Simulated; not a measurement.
# BTmRh3, PBE: a self-consistent calculation at fixed positions

Program: an electronic-structure code (development build), plane waves with its own PAW datasets. The cell is a known structure type with other elements put in, then strained and with its atoms displaced. It was generated, and needn't be a real material.

## Input

Lengths are in Å, energies in eV and positions fractional. Keys for the starting density, mixing and convergence are left out.

```yaml
crystal:
  lattice:
    - [4.111172, -0.035365, 0.022078]
    - [-0.035365, 4.121238, -0.042553]
    - [0.022078, -0.042553, 4.192751]
  atoms:
    - { symbol: B, position: [0.488549, 0.508264, 0.496023] }
    - { symbol: Tm, position: [0.99631, 0.996516, 0.001356] }
    - { symbol: Rh, position: [0.996608, 0.493711, 0.500594] }
    - { symbol: Rh, position: [0.506548, 0.000166, 0.497299] }
    - { symbol: Rh, position: [0.501385, 0.499453, 0.996591] }
kpoints:
  mp_grid: { grid: [5, 5, 4], shift: [0.0, 0.0, 0.0] }
magnetization:
  spin_polarized: false
scf:
  occupations: { method: fermi_dirac }
  lower_state_search: "off"
hamiltonian:
  pseudopotentials: { kind: paw }
  xc: pbe
basis:
  ecutwfc: 420
```

## Result

- Free energy: -32278.8883 eV per cell, -6455.7777 eV per atom (its zero depends on the PAW datasets)
- Energy extrapolated to zero smearing: -32278.6011 eV per cell
- Valence electrons: 77
- k-points at the start of the run: 51
- Spin: not polarised

Electrons near each atom are the smooth valence density's integral over a sphere (radii in Å: B 1.15, Tm 1.40, Rh 1.40). The spheres may overlap, only waves up to 11 Å⁻¹ are summed, and the values aren't ionic charges.

| Atom | Electrons |
|---|---|
| B 1 | 3.56 |
| Tm 2 | 21.03 |
| Rh 3 | 16.54 |
| Rh 4 | 16.53 |
| Rh 5 | 16.49 |

Long-wave Fourier components of the smooth valence density, as its integral over the cell times exp(-iG·r), in electrons:

| h k l | d, Å | Re | Im |
|---|---|---|---|
| 0 0 1 | 4.192 | 3.21 | -0.10 |
| 0 1 0 | 4.120 | 3.24 | -0.07 |
| 1 0 0 | 4.111 | 3.24 | 1.22 |
| 0 1 -1 | 2.969 | 6.33 | 1.21 |
| 1 0 1 | 2.950 | 6.32 | -0.21 |
| 1 -1 0 | 2.935 | 6.32 | 0.69 |
| 1 0 -1 | 2.920 | 6.28 | 0.01 |
| 0 1 1 | 2.909 | 6.29 | 0.11 |
| 1 1 0 | 2.885 | 6.29 | 0.47 |
| 1 -1 1 | 2.429 | 38.7 | -0.56 |
| 1 1 -1 | 2.385 | 37.9 | 0.54 |
| 1 -1 -1 | 2.380 | 37.9 | -0.86 |
| 1 1 1 | 2.369 | 37.7 | 0.85 |
| 0 0 2 | 2.096 | 34.1 | 0.32 |

This state isn't known to be the ground state.
